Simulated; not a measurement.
# Ga4Se4, r2SCAN with spin-orbit coupling: a self-consistent calculation at fixed positions

Program: an electronic-structure code (development build), plane waves with its own PAW datasets. The cell is strained, with displaced atoms. It was generated, and needn't be a real material.

## Input

Lengths are in Å, energies in eV and positions fractional. Keys for the starting density, mixing and convergence are left out.

```yaml
crystal:
  lattice:
    - [1.829154, 3.288582, -0.096382]
    - [-1.886142, 3.321484, -0.068541]
    - [-0.118409, -0.404965, 15.885036]
  atoms:
    - { symbol: Ga, position: [0.956328, 0.049201, 0.069113] }
    - { symbol: Ga, position: [0.031764, 0.016808, 0.926912] }
    - { symbol: Se, position: [0.397949, 0.31438, 0.648133] }
    - { symbol: Se, position: [0.33545, 0.329937, 0.369956] }
    - { symbol: Se, position: [0.637458, 0.614559, 0.156254] }
    - { symbol: Se, position: [0.654763, 0.642814, 0.862328] }
    - { symbol: Ga, position: [0.683443, 0.636569, 0.569872] }
    - { symbol: Ga, position: [0.659556, 0.751863, 0.419261] }
kpoints:
  mp_grid: { grid: [6, 6, 2], shift: [0.5, 0.0, 0.5] }
magnetization:
  noncollinear: true
  spin_orbit: true
scf:
  occupations: { method: fermi_dirac }
hamiltonian:
  pseudopotentials: { kind: paw_fr }
  xc: r2scan
basis:
  ecutwfc: 500
```

## Result

- Free energy: -37053.9010 eV per cell, -4631.7376 eV per atom (its zero depends on the PAW datasets)
- Energy extrapolated to zero smearing: -37053.9001 eV per cell
- Valence electrons: 116
- k-points at the start of the run: 36
- Spin: spinor wavefunctions, with every site's spin moment under 0.01 μB

Electrons near each atom are the smooth valence density's integral over a sphere (radii in Å: Ga 1.40, Se 1.40). The spheres may overlap, only waves up to 11 Å⁻¹ are summed, and the values aren't ionic charges.

| Atom | Electrons |
|---|---|
| Ga 1 | 12.15 |
| Ga 2 | 12.37 |
| Se 3 | 15.11 |
| Se 4 | 15.48 |
| Se 5 | 15.06 |
| Se 6 | 15.20 |
| Ga 7 | 12.12 |
| Ga 8 | 12.63 |

Long-wave Fourier components of the smooth valence density, as the integral over the cell of the density times exp(-iG·r), in electrons:

| h k l | d, Å | Re | Im |
|---|---|---|---|
| 0 0 1 | 15.869 | -0.91 | -0.45 |
| 0 0 2 | 7.934 | 15.9 | 2.74 |
| 0 0 3 | 5.290 | -0.03 | 0.29 |
| 0 0 4 | 3.967 | -54.5 | 9.27 |
| 1 1 0 | 3.301 | -5.72 | -18.2 |
| 1 1 -1 | 3.265 | 31.4 | -19.6 |
| 0 1 0 | 3.263 | -13.6 | 8.71 |
| 1 0 0 | 3.213 | -19.5 | 18.7 |
| 0 1 -1 | 3.203 | 17.8 | 5.14 |
| 1 1 1 | 3.200 | 30.0 | -15.7 |
| 0 1 1 | 3.189 | 20.3 | 4.85 |
| 0 0 5 | 3.174 | 6.80 | 0.07 |
| 1 0 -1 | 3.172 | 25.1 | 8.29 |
| 1 0 1 | 3.126 | 25.7 | 6.86 |

This state isn't known to be the ground state.
